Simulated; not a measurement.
# Ho2O2, PBE +U: a self-consistent calculation at fixed positions

Program: an electronic-structure code (development build), plane waves with its own PAW datasets. The cell is a known structure type with other elements put in, at an estimated volume. It was generated, and needn't be a real material.

## Input

Lengths are in Å, energies in eV and positions fractional. Keys for the starting density, mixing and convergence are left out.

```yaml
crystal:
  lattice:
    - [0.0, 4.9618, 4.9618]
    - [2.4809, 0.0, 2.4809]
    - [2.4809, 2.4809, 0.0]
  atoms:
    - { symbol: Ho, position: [0.0, 0.0, 0.0], spin: 4.0 }
    - { symbol: Ho, position: [0.5, 0.0, 0.0], spin: 4.0 }
    - { symbol: O, position: [0.25, 0.5, 0.5] }
    - { symbol: O, position: [0.75, 0.5, 0.5] }
kpoints:
  mp_grid: { grid: [3, 6, 6], shift: [0.0, 0.0, 0.0] }
magnetization:
  spin_polarized: true
scf:
  occupations: { method: fermi_dirac }
hamiltonian:
  pseudopotentials: { kind: paw }
  xc: pbe
  hubbard: { projectors: atomic, sites: [{ species: Ho, l: f, u_eff: 2.43 }] }
basis:
  ecutwfc: 420
```

## Result

- Free energy: -23779.1263 eV per cell, -5944.7816 eV per atom (its zero depends on the PAW datasets)
- Energy extrapolated to zero smearing: -23779.0721 eV per cell
- Valence electrons: 54
- k-points at the start of the run: 56 (the crystal's symmetry wasn't imposed)
- Spin: collinear
- Total spin moment of the cell: about 6.6 μB

Electrons near each atom are the smooth valence density's integral over a sphere (radii in Å: Ho 1.40, O 0.95). The spheres may overlap, only waves up to 11 Å⁻¹ are summed, and the values aren't ionic charges. The spin moments are the program's own, from other spheres that don't overlap.

| Atom | Electrons | Spin moment, μB |
|---|---|---|
| Ho 1 | 19.04 | 3.32 |
| Ho 2 | 19.05 | 3.32 |
| O 3 | 5.63 | -0.02 |
| O 4 | 5.63 | -0.02 |

Long-wave Fourier components of the smooth valence density, as the integral over the cell of the density times exp(-iG·r), in electrons:

| h k l | d, Å | Re | Im |
|---|---|---|---|
| 0 0 1 | 2.865 | 17.7 | 0.00 |
| 0 1 0 | 2.865 | 17.7 | 0.00 |
| 2 0 0 | 2.865 | 17.7 | 0.00 |
| 2 1 1 | 2.865 | 17.7 | 0.00 |
| 0 1 1 | 2.481 | 31.4 | 0.00 |
| 2 0 1 | 2.481 | 31.4 | 0.00 |
| 2 1 0 | 2.481 | 31.4 | 0.00 |
| 2 2 1 | 1.754 | 20.6 | 0.00 |
| 4 1 1 | 1.754 | 20.6 | 0.00 |
| 0 1 -1 | 1.754 | 20.6 | 0.00 |
| 2 0 -1 | 1.754 | 20.6 | 0.00 |
| 2 1 2 | 1.754 | 20.6 | 0.00 |
| 2 -1 0 | 1.754 | 20.6 | 0.00 |
| 0 1 2 | 1.496 | 8.55 | 0.00 |

A later search on this cell and these settings reached a state 1.4 meV per atom lower, so the state above isn't the ground state. An open f shell has many self-consistent states, and a run often ends in a higher one.
